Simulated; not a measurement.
# Fe2Cr4S8, PBE +U: a self-consistent calculation at fixed positions

Program: an electronic-structure code (development build), plane waves with its own PAW datasets. The cell matches entry 9014102 of the Crystallography Open Database, at 0.967 times its volume per atom.

## Input

Lengths are in Å, energies in eV and positions fractional. Keys for the starting density, mixing and convergence are left out.

```yaml
crystal:
  lattice:
    - [0.0, 4.93317741, 4.93317741]
    - [4.93317741, 0.0, 4.93317741]
    - [4.93317741, 4.93317741, 0.0]
  symmetry: { detect: false, time_reversal: true }
  atoms:
    - { symbol: Fe, position: [0.125, 0.125, 0.125], spin: 4.0 }
    - { symbol: Fe, position: [0.875, 0.875, 0.875], spin: 4.0 }
    - { symbol: Cr, position: [0.5, 0.5, 0.5], spin: 3.0 }
    - { symbol: Cr, position: [0.0, 0.5, 0.5], spin: 3.0 }
    - { symbol: Cr, position: [0.5, 0.5, 0.0], spin: 3.0 }
    - { symbol: Cr, position: [0.5, 0.0, 0.5], spin: 3.0 }
    - { symbol: S, position: [0.25954, 0.25954, 0.25954] }
    - { symbol: S, position: [0.27862, 0.74046, 0.74046] }
    - { symbol: S, position: [0.25954, 0.25954, 0.72138] }
    - { symbol: S, position: [0.74046, 0.27862, 0.74046] }
    - { symbol: S, position: [0.72138, 0.25954, 0.25954] }
    - { symbol: S, position: [0.74046, 0.74046, 0.74046] }
    - { symbol: S, position: [0.25954, 0.72138, 0.25954] }
    - { symbol: S, position: [0.74046, 0.74046, 0.27862] }
kpoints:
  mp_grid: { grid: [3, 3, 3], shift: [0.0, 0.0, 0.0] }
magnetization:
  spin_polarized: true
scf:
  occupations: { method: fermi_dirac, width: 0.1011 }
  lower_state_search: standard
hamiltonian:
  pseudopotentials: { kind: paw }
  xc: pbe
  hubbard:
    projectors: all-electron-ortho-atomic
    sites:
      - { species: Cr, l: d, u_eff: 1.43 }
      - { species: Fe, l: d, u_eff: 5.22 }
basis:
  ecutwfc: 420
```

## Result

- Free energy: -29689.9968 eV per cell, -2120.7141 eV per atom (its zero depends on the PAW datasets)
- Energy extrapolated to zero smearing: -29689.9957 eV per cell
- Valence electrons: 136
- k-points at the start of the run: 14
- Spin: collinear
- Total spin moment of the cell: about -4.0 μB

Electrons near each atom are the smooth valence density's integral over a sphere (radii in Å: Fe 1.40, Cr 1.40, S 1.32). The spheres may overlap, only waves up to 11 Å⁻¹ are summed, and the values aren't ionic charges. The spin moments are the program's own, from other spheres that don't overlap.

| Atom | Electrons | Spin moment, μB |
|---|---|---|
| Fe 1 | 15.48 | 3.35 |
| Fe 2 | 15.48 | 3.35 |
| Cr 3 | 13.53 | -2.66 |
| Cr 4 | 13.53 | -2.66 |
| Cr 5 | 13.53 | -2.66 |
| Cr 6 | 13.53 | -2.66 |
| S 7 | 5.56 | 0.08 |
| S 8 | 5.56 | 0.08 |
| S 9 | 5.56 | 0.08 |
| S 10 | 5.56 | 0.08 |
| S 11 | 5.56 | 0.08 |
| S 12 | 5.56 | 0.08 |
| S 13 | 5.56 | 0.08 |
| S 14 | 5.56 | 0.08 |

Long-wave Fourier components of the smooth valence density, as its integral over the cell times exp(-iG·r), in electrons:

| h k l | d, Å | Re | Im |
|---|---|---|---|
| 0 0 1 | 5.696 | -7.82 | 0.00 |
| 0 1 0 | 5.696 | -7.82 | 0.00 |
| 1 0 0 | 5.696 | -7.82 | 0.00 |
| 1 1 1 | 5.696 | 7.82 | 0.00 |
| 0 1 1 | 4.933 | 0.00 | 0.04 |
| 1 0 1 | 4.933 | 0.00 | -0.04 |
| 1 2 1 | 3.488 | -24.7 | 0.00 |
| 2 1 1 | 3.488 | -24.7 | 0.00 |
| 0 1 -1 | 3.488 | 24.7 | 0.00 |
| 1 0 -1 | 3.488 | 24.7 | 0.00 |
| 1 1 2 | 3.488 | -24.7 | 0.00 |
| 1 -1 0 | 3.488 | 24.7 | 0.00 |
| 0 1 2 | 2.975 | -33.9 | 0.07 |
| 0 2 1 | 2.975 | -33.9 | 0.07 |

This state isn't known to be the ground state.
